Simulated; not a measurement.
# Pb4Nb12, a composed functional: a self-consistent calculation at fixed positions

Program: an electronic-structure code (development build), plane waves with its own PAW datasets. The cell is a slab in vacuum. It was generated, and needn't be a real material.

## Input

Lengths are in Å, energies in eV and positions fractional. Keys for the starting density, mixing and convergence are left out.

```yaml
crystal:
  lattice:
    - [5.185119, 0.0, 0.0]
    - [-0.088152, 5.317533, 0.0]
    - [0.0, 0.0, 19.011188]
  atoms:
    - { symbol: Pb, position: [0.960827, 0.974705, 0.170709] }
    - { symbol: Pb, position: [0.954948, 0.962625, 0.452439] }
    - { symbol: Pb, position: [0.49721, 0.473794, 0.039521] }
    - { symbol: Pb, position: [0.464433, 0.465778, 0.316751] }
    - { symbol: Nb, position: [0.496334, 0.238445, 0.168113] }
    - { symbol: Nb, position: [0.436461, 0.197941, 0.441638] }
    - { symbol: Nb, position: [0.963489, 0.500193, 0.097426] }
    - { symbol: Nb, position: [0.950747, 0.473071, 0.379088] }
    - { symbol: Nb, position: [0.475545, 0.756397, 0.169448] }
    - { symbol: Nb, position: [0.466665, 0.698369, 0.449813] }
    - { symbol: Nb, position: [0.996905, 0.4889, 0.249835] }
    - { symbol: Nb, position: [0.953387, 0.422664, 0.516042] }
    - { symbol: Nb, position: [0.743082, 0.986195, 0.035618] }
    - { symbol: Nb, position: [0.714979, 0.962208, 0.321016] }
    - { symbol: Nb, position: [0.23759, 0.987879, 0.032119] }
    - { symbol: Nb, position: [0.196454, 0.968243, 0.312732] }
kpoints:
  mp_grid: { grid: [4, 4, 1], shift: [0.5, 0.5, 0.0] }
magnetization:
  spin_polarized: false
scf:
  occupations: { method: gaussian, width: 0.2718 }
  lower_state_search: "off"
hamiltonian:
  pseudopotentials: { kind: paw }
  xc: { exchange: { rpw86: 0.8, rpbe: 0.2 }, correlation: pbesol }
basis:
  ecutwfc: 420
```

## Result

- Free energy: -103080.6962 eV per cell, -6442.5435 eV per atom (its zero depends on the PAW datasets)
- Energy extrapolated to zero smearing: -103080.3700 eV per cell
- Valence electrons: 212
- k-points at the start of the run: 8
- Spin: not polarised

Electrons near each atom are the smooth valence density's integral over a sphere (radii in Å: Pb 1.40, Nb 1.40). The spheres may overlap, only waves up to 11 Å⁻¹ are summed, and the values aren't ionic charges.

| Atom | Electrons |
|---|---|
| Pb 1 | 12.48 |
| Pb 2 | 12.48 |
| Pb 3 | 12.43 |
| Pb 4 | 12.54 |
| Nb 5 | 11.52 |
| Nb 6 | 11.54 |
| Nb 7 | 11.35 |
| Nb 8 | 11.68 |
| Nb 9 | 11.52 |
| Nb 10 | 11.45 |
| Nb 11 | 11.53 |
| Nb 12 | 11.27 |
| Nb 13 | 11.53 |
| Nb 14 | 11.60 |
| Nb 15 | 11.44 |
| Nb 16 | 11.59 |

Long-wave Fourier components of the smooth valence density, as the integral over the cell of the density times exp(-iG·r), in electrons:

| h k l | d, Å | Re | Im |
|---|---|---|---|
| 0 0 1 | 19.011 | -7.37 | -119 |
| 0 0 2 | 9.506 | 22.9 | 0.84 |
| 0 0 3 | 6.337 | -0.41 | -42.1 |
| 0 1 0 | 5.317 | 1.91 | -0.91 |
| 1 0 0 | 5.184 | 0.82 | 4.17 |
| 0 1 1 | 5.121 | 11.1 | 1.32 |
| 0 1 -1 | 5.121 | 6.54 | 4.93 |
| 1 0 1 | 5.002 | -10.3 | 1.38 |
| 1 0 -1 | 5.002 | -12.4 | -1.11 |
| 0 0 4 | 4.753 | 11.5 | -6.52 |
| 0 1 2 | 4.641 | 1.97 | -2.87 |
| 0 1 -2 | 4.641 | 2.28 | -4.53 |
| 1 0 2 | 4.551 | 2.09 | 1.34 |
| 1 0 -2 | 4.551 | -4.90 | 4.06 |

This state isn't known to be the ground state.
